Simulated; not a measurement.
# Ca3NPSnBa2O4, a composed functional: a self-consistent calculation at fixed positions

Program: an electronic-structure code (development build), plane waves with its own PAW datasets. The cell is a stack of two films. It was generated, and needn't be a real material.

## Input

Lengths are in Å, energies in eV and positions fractional. Keys for the starting density, mixing and convergence are left out.

```yaml
crystal:
  lattice:
    - [4.427253, -0.006549, 0.010097]
    - [-0.006549, 4.422443, -0.021625]
    - [0.026764, -0.057322, 11.712945]
  atoms:
    - { symbol: Ca, position: [0.082207, 0.996885, 0.345876] }
    - { symbol: Ca, position: [0.078015, 0.488467, 0.117849] }
    - { symbol: Ca, position: [0.594208, 0.47998, 0.339943] }
    - { symbol: "N", position: [0.089044, 0.47067, 0.339317] }
    - { symbol: P, position: [0.577541, 0.984601, 0.118942] }
    - { symbol: Sn, position: [0.713243, 0.048179, 0.72313] }
    - { symbol: Ba, position: [0.225576, 0.567352, 0.864557] }
    - { symbol: Ba, position: [0.236845, 0.548747, 0.585254] }
    - { symbol: O, position: [0.727566, 0.557498, 0.732123] }
    - { symbol: O, position: [0.206101, 0.066126, 0.721981] }
    - { symbol: O, position: [0.711518, 0.072506, 0.567793] }
    - { symbol: O, position: [0.722299, 0.044875, 0.874067] }
kpoints:
  mp_grid: { grid: [4, 4, 2], shift: [0.0, 0.5, 0.5] }
magnetization:
  spin_polarized: false
scf:
  occupations: { method: fermi_dirac }
  lower_state_search: "off"
hamiltonian:
  pseudopotentials: { kind: paw }
  xc: { exchange: r2scan, correlation: pbesol }
basis:
  ecutwfc: 500
```

## Result

- Free energy: -26907.6276 eV per cell, -2242.3023 eV per atom (its zero depends on the PAW datasets)
- Energy extrapolated to zero smearing: -26907.6270 eV per cell
- Valence electrons: 98
- k-points at the start of the run: 16
- Spin: not polarised

Electrons near each atom are the smooth valence density's integral over a sphere (radii in Å: Ca 1.40, N 1.02, P 1.39, Sn 1.40, Ba 1.40, O 0.95). The spheres may overlap, only waves up to 11 Å⁻¹ are summed, and the values aren't ionic charges.

| Atom | Electrons |
|---|---|
| Ca 1 | 8.76 |
| Ca 2 | 8.39 |
| Ca 3 | 8.74 |
| N 4 | 4.97 |
| P 5 | 4.28 |
| Sn 6 | 13.29 |
| Ba 7 | 7.37 |
| Ba 8 | 7.41 |
| O 9 | 5.74 |
| O 10 | 5.74 |
| O 11 | 5.76 |
| O 12 | 5.80 |

Long-wave Fourier components of the smooth valence density, as its integral over the cell times exp(-iG·r), in electrons:

| h k l | d, Å | Re | Im |
|---|---|---|---|
| 0 0 1 | 11.712 | -9.54 | 13.5 |
| 0 0 2 | 5.856 | -23.5 | 2.29 |
| 1 0 0 | 4.427 | 5.03 | 5.72 |
| 0 1 0 | 4.422 | 0.92 | -5.01 |
| 0 1 -1 | 4.151 | -3.33 | -12.5 |
| 1 0 1 | 4.147 | -10.9 | -8.88 |
| 1 0 -1 | 4.135 | 12.7 | 6.13 |
| 0 1 1 | 4.124 | -0.77 | 17.5 |
| 0 0 3 | 3.904 | 11.4 | -11.8 |
| 0 1 -2 | 3.546 | -3.73 | 4.25 |
| 1 0 2 | 3.539 | 1.26 | -5.53 |
| 1 0 -2 | 3.524 | -1.63 | -7.67 |
| 0 1 2 | 3.513 | -5.65 | 0.28 |
| 1 -1 0 | 3.133 | -7.40 | 13.7 |

This state isn't known to be the ground state.
